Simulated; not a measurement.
# Be4Tb2, PBE: a self-consistent calculation at fixed positions

Program: an electronic-structure code (development build), plane waves with its own PAW datasets. The cell is a known structure type with other elements put in, then strained and with its atoms displaced. It was generated, and needn't be a real material.

## Input

Lengths are in Å, energies in eV and positions fractional. Keys for the starting density, mixing and convergence are left out.

```yaml
crystal:
  lattice:
    - [5.300153, -0.030865, 0.029044]
    - [-0.032211, 5.560866, 0.006539]
    - [0.019154, 0.004132, 3.516593]
  atoms:
    - { symbol: Be, position: [0.252797, 0.331052, 0.996213] }
    - { symbol: Be, position: [0.725953, 0.657276, 0.012315] }
    - { symbol: Be, position: [0.767908, 0.178819, 0.480704] }
    - { symbol: Be, position: [0.210836, 0.79241, 0.504223] }
    - { symbol: Tb, position: [0.017995, 0.006236, 0.047124] }
    - { symbol: Tb, position: [0.499472, 0.505223, 0.516351] }
kpoints:
  mp_grid: { grid: [4, 3, 5], shift: [0.0, 0.5, 0.5] }
magnetization:
  spin_polarized: false
scf:
  occupations: { method: fermi_dirac }
  lower_state_search: "off"
hamiltonian:
  pseudopotentials: { kind: paw }
  xc: pbe
basis:
  ecutwfc: 420
```

## Result

- Free energy: -20235.8311 eV per cell, -3372.6385 eV per atom (its zero depends on the PAW datasets)
- Energy extrapolated to zero smearing: -20235.0956 eV per cell
- Valence electrons: 46
- k-points at the start of the run: 31
- Spin: not polarised

Electrons near each atom are the smooth valence density's integral over a sphere (radii in Å: Be 1.31, Tb 1.40). The spheres may overlap, only waves up to 11 Å⁻¹ are summed, and the values aren't ionic charges.

| Atom | Electrons |
|---|---|
| Be 1 | 2.00 |
| Be 2 | 1.92 |
| Be 3 | 1.88 |
| Be 4 | 2.02 |
| Tb 5 | 17.39 |
| Tb 6 | 17.46 |

Long-wave Fourier components of the smooth valence density, as its integral over the cell times exp(-iG·r), in electrons:

| h k l | d, Å | Re | Im |
|---|---|---|---|
| 0 1 0 | 5.561 | -0.48 | -0.06 |
| 1 0 0 | 5.300 | 0.12 | -1.85 |
| 1 -1 0 | 3.859 | 27.5 | -0.42 |
| 1 1 0 | 3.814 | 27.5 | -2.37 |
| 0 0 1 | 3.516 | -0.49 | -2.61 |
| 0 1 1 | 2.975 | 21.3 | -5.42 |
| 0 1 -1 | 2.969 | 21.6 | 3.62 |
| 1 0 1 | 2.945 | 21.5 | -5.68 |
| 1 0 -1 | 2.915 | 21.8 | 3.23 |
| 0 2 0 | 2.780 | 20.8 | -1.69 |
| 2 0 0 | 2.650 | 19.5 | -2.43 |
| 1 -1 1 | 2.607 | 0.44 | -3.02 |
| 1 1 1 | 2.598 | -2.00 | -3.26 |
| 1 -1 -1 | 2.591 | 0.90 | 0.83 |

This state isn't known to be the ground state.
